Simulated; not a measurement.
# Rh4Lu2, LDA with spin-orbit coupling: a self-consistent calculation at fixed positions

Program: an electronic-structure code (development build), plane waves with its own PAW datasets. The cell is a known structure type with other elements put in, at an estimated volume. It was generated, and needn't be a real material.

## Input

Lengths are in Å, energies in eV and positions fractional. Keys for the starting density, mixing and convergence are left out.

```yaml
crystal:
  lattice:
    - [0.0, 3.710565, 3.710565]
    - [3.710565, 0.0, 3.710565]
    - [3.710565, 3.710565, 0.0]
  atoms:
    - { symbol: Rh, position: [0.625, 0.625, 0.625] }
    - { symbol: Rh, position: [0.125, 0.625, 0.625] }
    - { symbol: Rh, position: [0.625, 0.625, 0.125] }
    - { symbol: Rh, position: [0.625, 0.125, 0.625] }
    - { symbol: Lu, position: [0.0, 0.0, 0.0] }
    - { symbol: Lu, position: [0.25, 0.25, 0.25] }
kpoints:
  mp_grid: { grid: [4, 4, 4], shift: [0.0, 0.0, 0.0] }
magnetization:
  noncollinear: true
  spin_orbit: true
scf:
  occupations: { method: methfessel_paxton, width: 0.0166 }
hamiltonian:
  pseudopotentials: { kind: paw_fr }
  xc: lda
basis:
  ecutwfc: 420
```

## Result

- Free energy: -54144.5635 eV per cell, -9024.0939 eV per atom (its zero depends on the PAW datasets)
- Energy extrapolated to zero smearing: -54144.5633 eV per cell
- Valence electrons: 118
- k-points at the start of the run: 8
- Spin: spinor wavefunctions, with every site's spin moment under 0.01 μB

Electrons near each atom are the smooth valence density's integral over a sphere (radii in Å: Rh 1.40, Lu 1.40). The spheres may overlap, only waves up to 11 Å⁻¹ are summed, and the values aren't ionic charges.

| Atom | Electrons |
|---|---|
| Rh 1 | 16.46 |
| Rh 2 | 16.46 |
| Rh 3 | 16.46 |
| Rh 4 | 16.46 |
| Lu 5 | 22.98 |
| Lu 6 | 22.98 |

Long-wave Fourier components of the smooth valence density, as the integral over the cell of the density times exp(-iG·r), in electrons:

| h k l | d, Å | Re | Im |
|---|---|---|---|
| 1 1 1 | 4.285 | 1.33 | 1.33 |
| 0 0 1 | 4.285 | 1.33 | -1.33 |
| 0 1 0 | 4.285 | 1.33 | -1.33 |
| 1 0 0 | 4.285 | 1.33 | -1.33 |
| 0 1 -1 | 2.624 | 31.4 | 0.00 |
| 1 0 -1 | 2.624 | 31.4 | 0.00 |
| 1 1 2 | 2.624 | 31.4 | 0.00 |
| 1 2 1 | 2.624 | 31.4 | 0.00 |
| 1 -1 0 | 2.624 | 31.4 | 0.00 |
| 2 1 1 | 2.624 | 31.4 | 0.00 |
| 0 1 2 | 2.238 | 25.0 | 25.0 |
| 0 2 1 | 2.238 | 25.0 | 25.0 |
| 1 0 2 | 2.238 | 25.0 | 25.0 |
| 1 1 -1 | 2.238 | 25.0 | -25.0 |

This state isn't known to be the ground state.
